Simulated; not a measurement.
# Ni4H4Sn4Ce4, PBE: a self-consistent calculation at fixed positions

Program: an electronic-structure code (development build), plane waves with its own PAW datasets. The cell is strained, with displaced atoms. It was generated, and needn't be a real material.

## Input

Lengths are in Å, energies in eV and positions fractional. Keys for the starting density, mixing and convergence are left out.

```yaml
crystal:
  lattice:
    - [7.255499, -0.021415, -0.102461]
    - [-0.024989, 8.437158, -0.100364]
    - [-0.062258, -0.052261, 4.385571]
  atoms:
    - { symbol: Ni, position: [0.799496, 0.896792, 0.266201] }
    - { symbol: Ni, position: [0.227459, 0.082647, 0.745224] }
    - { symbol: Ni, position: [0.713214, 0.424543, 0.719526] }
    - { symbol: Ni, position: [0.30918, 0.59862, 0.218251] }
    - { symbol: H, position: [0.423223, 0.081867, 0.758586] }
    - { symbol: H, position: [0.572519, 0.90864, 0.258948] }
    - { symbol: H, position: [0.091698, 0.589822, 0.267253] }
    - { symbol: H, position: [0.926521, 0.40183, 0.768087] }
    - { symbol: Sn, position: [0.652602, 0.580958, 0.225009] }
    - { symbol: Sn, position: [0.337794, 0.40147, 0.777392] }
    - { symbol: Sn, position: [0.8205, 0.077747, 0.760987] }
    - { symbol: Sn, position: [0.213872, 0.914878, 0.245071] }
    - { symbol: Ce, position: [0.993597, 0.320225, 0.230773] }
    - { symbol: Ce, position: [0.998735, 0.700511, 0.727842] }
    - { symbol: Ce, position: [0.501832, 0.808379, 0.680566] }
    - { symbol: Ce, position: [0.51228, 0.209764, 0.209589] }
kpoints:
  mp_grid: { grid: [3, 2, 4], shift: [0.0, 0.0, 0.5] }
magnetization:
  spin_polarized: false
scf:
  occupations: { method: fermi_dirac }
  lower_state_search: "off"
hamiltonian:
  pseudopotentials: { kind: paw }
  xc: pbe
basis:
  ecutwfc: 420
```

## Result

- Free energy: -73828.8749 eV per cell, -4614.3047 eV per atom (its zero depends on the PAW datasets)
- Energy extrapolated to zero smearing: -73828.4453 eV per cell
- Valence electrons: 180
- k-points at the start of the run: 12
- Spin: not polarised

Electrons near each atom are the smooth valence density's integral over a sphere (radii in Å: Ni 1.38, H 0.66, Sn 1.40, Ce 1.40). The spheres may overlap, only waves up to 11 Å⁻¹ are summed, and the values aren't ionic charges.

| Atom | Electrons |
|---|---|
| Ni 1 | 17.65 |
| Ni 2 | 17.87 |
| Ni 3 | 17.80 |
| Ni 4 | 17.82 |
| H 5 | 0.77 |
| H 6 | 0.68 |
| H 7 | 0.70 |
| H 8 | 0.71 |
| Sn 9 | 12.50 |
| Sn 10 | 12.45 |
| Sn 11 | 12.37 |
| Sn 12 | 12.44 |
| Ce 13 | 9.34 |
| Ce 14 | 9.32 |
| Ce 15 | 9.44 |
| Ce 16 | 9.42 |

Long-wave Fourier components of the smooth valence density, as its integral over the cell times exp(-iG·r), in electrons:

| h k l | d, Å | Re | Im |
|---|---|---|---|
| 0 1 0 | 8.435 | -1.19 | 3.48 |
| 1 0 0 | 7.253 | -8.12 | 0.01 |
| 1 -1 0 | 5.517 | 17.5 | -4.08 |
| 1 1 0 | 5.482 | 17.2 | -4.06 |
| 0 0 1 | 4.383 | 1.18 | -0.43 |
| 0 2 0 | 4.218 | 25.3 | 3.80 |
| 0 1 -1 | 3.928 | -34.2 | -6.37 |
| 0 1 1 | 3.852 | 26.2 | -1.82 |
| 1 0 -1 | 3.800 | -0.68 | -8.71 |
| 1 0 1 | 3.705 | -1.98 | -3.85 |
| 1 -2 0 | 3.656 | 21.1 | -2.03 |
| 1 2 0 | 3.636 | -24.4 | 4.67 |
| 2 0 0 | 3.627 | -46.7 | 10.1 |
| 1 1 -1 | 3.487 | -13.9 | 9.51 |

This state isn't known to be the ground state.
